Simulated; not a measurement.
# Zn4Pt8Cd3, r2SCAN: a self-consistent calculation at fixed positions

Program: an electronic-structure code (development build), plane waves with its own PAW datasets. The system is an isolated atom, molecule or cluster in a periodic box.

## Input

Lengths are in Å, energies in eV and positions fractional. Keys for the starting density, mixing and convergence are left out.

```yaml
crystal:
  lattice:
    - [13.896159, 0.0, 0.0]
    - [0.0, 13.396421, 0.0]
    - [0.0, 0.0, 15.237696]
  atoms:
    - { symbol: Zn, position: [0.495283194, 0.504654449, 0.46061447] }
    - { symbol: Pt, position: [0.446085121, 0.335727981, 0.508808347] }
    - { symbol: Pt, position: [0.600999938, 0.476839922, 0.597723976] }
    - { symbol: Pt, position: [0.51297914, 0.368852375, 0.346610149] }
    - { symbol: Pt, position: [0.479564157, 0.634730977, 0.564715283] }
    - { symbol: Pt, position: [0.323654438, 0.496033771, 0.497190753] }
    - { symbol: Zn, position: [0.376968578, 0.664272019, 0.438782031] }
    - { symbol: Pt, position: [0.549546242, 0.663626343, 0.406261835] }
    - { symbol: Zn, position: [0.565906424, 0.534435184, 0.295159676] }
    - { symbol: Cd, position: [0.588655739, 0.626220157, 0.704840324] }
    - { symbol: Pt, position: [0.389721425, 0.524556501, 0.32111588] }
    - { symbol: Cd, position: [0.326106404, 0.342145018, 0.373365495] }
    - { symbol: Pt, position: [0.676345562, 0.507941273, 0.42621958] }
    - { symbol: Zn, position: [0.615674721, 0.34426514, 0.479829173] }
    - { symbol: Cd, position: [0.668167478, 0.653494001, 0.545833225] }
kpoints:
  mp_grid: { grid: [1, 1, 1], shift: [0.0, 0.0, 0.0] }
magnetization:
  spin_polarized: false
scf:
  occupations: { method: fermi_dirac }
  lower_state_search: "off"
hamiltonian:
  pseudopotentials: { kind: paw }
  xc: r2scan
basis:
  ecutwfc: 500
```

## Result

- Free energy: -138386.1202 eV per cell, -9225.7413 eV per atom (its zero depends on the PAW datasets)
- Energy extrapolated to zero smearing: -138385.9378 eV per cell
- Valence electrons: 252
- k-points at the start of the run: 1
- Spin: not polarised

Electrons near each atom are the smooth valence density's integral over a sphere (radii in Å: Zn 1.40, Pt 1.40, Cd 1.40). The spheres may overlap, only waves up to 11 Å⁻¹ are summed, and the values aren't ionic charges.

| Atom | Electrons |
|---|---|
| Zn 1 | 12.16 |
| Pt 2 | 16.99 |
| Pt 3 | 17.00 |
| Pt 4 | 17.06 |
| Pt 5 | 17.12 |
| Pt 6 | 16.91 |
| Zn 7 | 11.42 |
| Pt 8 | 17.11 |
| Zn 9 | 11.47 |
| Cd 10 | 18.78 |
| Pt 11 | 16.97 |
| Cd 12 | 18.76 |
| Pt 13 | 17.00 |
| Zn 14 | 11.46 |
| Cd 15 | 18.87 |

Long-wave Fourier components of the smooth valence density, as its integral over the cell times exp(-iG·r), in electrons:

| h k l | d, Å | Re | Im |
|---|---|---|---|
| 0 0 1 | 15.238 | -189 | -40.0 |
| 1 0 0 | 13.896 | -186 | 11.9 |
| 0 1 0 | 13.396 | -182 | 17.6 |
| 1 0 1 | 10.268 | 109 | 20.7 |
| 1 0 -1 | 10.268 | 165 | -35.7 |
| 0 1 1 | 10.061 | 109 | 21.1 |
| 0 1 -1 | 10.061 | 161 | -41.2 |
| 1 1 0 | 9.645 | 106 | -25.0 |
| 1 -1 0 | 9.645 | 161 | 4.82 |
| 1 1 1 | 8.149 | -41.6 | -9.58 |
| 1 1 -1 | 8.149 | -114 | 37.2 |
| 1 -1 1 | 8.149 | -113 | -22.0 |
| 1 -1 -1 | 8.149 | -114 | 19.6 |
| 0 0 2 | 7.619 | 69.0 | 48.5 |

This state isn't known to be the ground state.
